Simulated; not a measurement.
# Rh6As4Yb, a composed functional: a self-consistent calculation at fixed positions

Program: an electronic-structure code (development build), plane waves with its own PAW datasets. The cell is disordered. It was generated, and needn't be a real material.

## Input

Lengths are in Å, energies in eV and positions fractional. Keys for the starting density, mixing and convergence are left out.

```yaml
crystal:
  lattice:
    - [5.276615, -0.442376, 0.0489]
    - [-0.629087, 5.147643, 0.363469]
    - [-0.366783, -0.666587, 6.319701]
  atoms:
    - { symbol: Rh, position: [0.736597, 0.739208, 0.153153] }
    - { symbol: Rh, position: [0.757671, 0.072473, 0.867252] }
    - { symbol: Rh, position: [0.978714, 0.578216, 0.854988] }
    - { symbol: As, position: [0.20497, 0.677824, 0.51962] }
    - { symbol: As, position: [0.256908, 0.165779, 0.971127] }
    - { symbol: As, position: [0.20666, 0.804518, 0.177548] }
    - { symbol: As, position: [0.958354, 0.267428, 0.56304] }
    - { symbol: Yb, position: [0.457149, 0.308302, 0.365264] }
    - { symbol: Rh, position: [0.961817, 0.335207, 0.194969] }
    - { symbol: Rh, position: [0.457041, 0.578798, 0.822111] }
    - { symbol: Rh, position: [0.774537, 0.772781, 0.547697] }
kpoints:
  mp_grid: { grid: [4, 4, 3], shift: [0.5, 0.0, 0.0] }
magnetization:
  spin_polarized: false
scf:
  occupations: { method: methfessel_paxton, width: 0.2382 }
  lower_state_search: standard
hamiltonian:
  pseudopotentials: { kind: paw }
  xc: { exchange: r2scan, correlation: pbe }
basis:
  ecutwfc: 500
```

## Result

- Free energy: -71746.1731 eV per cell, -6522.3794 eV per atom (its zero depends on the PAW datasets)
- Energy extrapolated to zero smearing: -71746.1915 eV per cell
- Valence electrons: 186
- k-points at the start of the run: 24
- Spin: not polarised

Electrons near each atom are the smooth valence density's integral over a sphere (radii in Å: Rh 1.40, As 1.40, Yb 1.40). The spheres may overlap, only waves up to 11 Å⁻¹ are summed, and the values aren't ionic charges.

| Atom | Electrons |
|---|---|
| Rh 1 | 16.58 |
| Rh 2 | 16.48 |
| Rh 3 | 16.77 |
| As 4 | 14.75 |
| As 5 | 14.46 |
| As 6 | 14.67 |
| As 7 | 14.70 |
| Yb 8 | 22.28 |
| Rh 9 | 16.71 |
| Rh 10 | 16.55 |
| Rh 11 | 16.58 |

Long-wave Fourier components of the smooth valence density, as its integral over the cell times exp(-iG·r), in electrons:

| h k l | d, Å | Re | Im |
|---|---|---|---|
| 0 0 1 | 6.356 | 4.59 | -4.35 |
| 1 0 0 | 5.180 | 15.0 | 4.85 |
| 0 1 0 | 5.088 | -22.3 | 4.01 |
| 1 0 -1 | 4.109 | 13.7 | -4.87 |
| 1 -1 0 | 4.068 | 6.48 | 7.28 |
| 0 1 -1 | 4.044 | 17.9 | 2.52 |
| 1 0 1 | 3.928 | -5.83 | 4.16 |
| 0 1 1 | 3.904 | 1.49 | -0.77 |
| 1 -1 -1 | 3.438 | 20.8 | 2.34 |
| 1 -1 1 | 3.415 | -21.4 | -3.48 |
| 1 1 0 | 3.308 | -7.36 | 10.3 |
| 0 0 2 | 3.178 | 4.45 | 9.25 |
| 1 1 -1 | 3.000 | -5.34 | -16.8 |
| 1 1 1 | 2.873 | -13.4 | -9.26 |

This state isn't known to be the ground state.
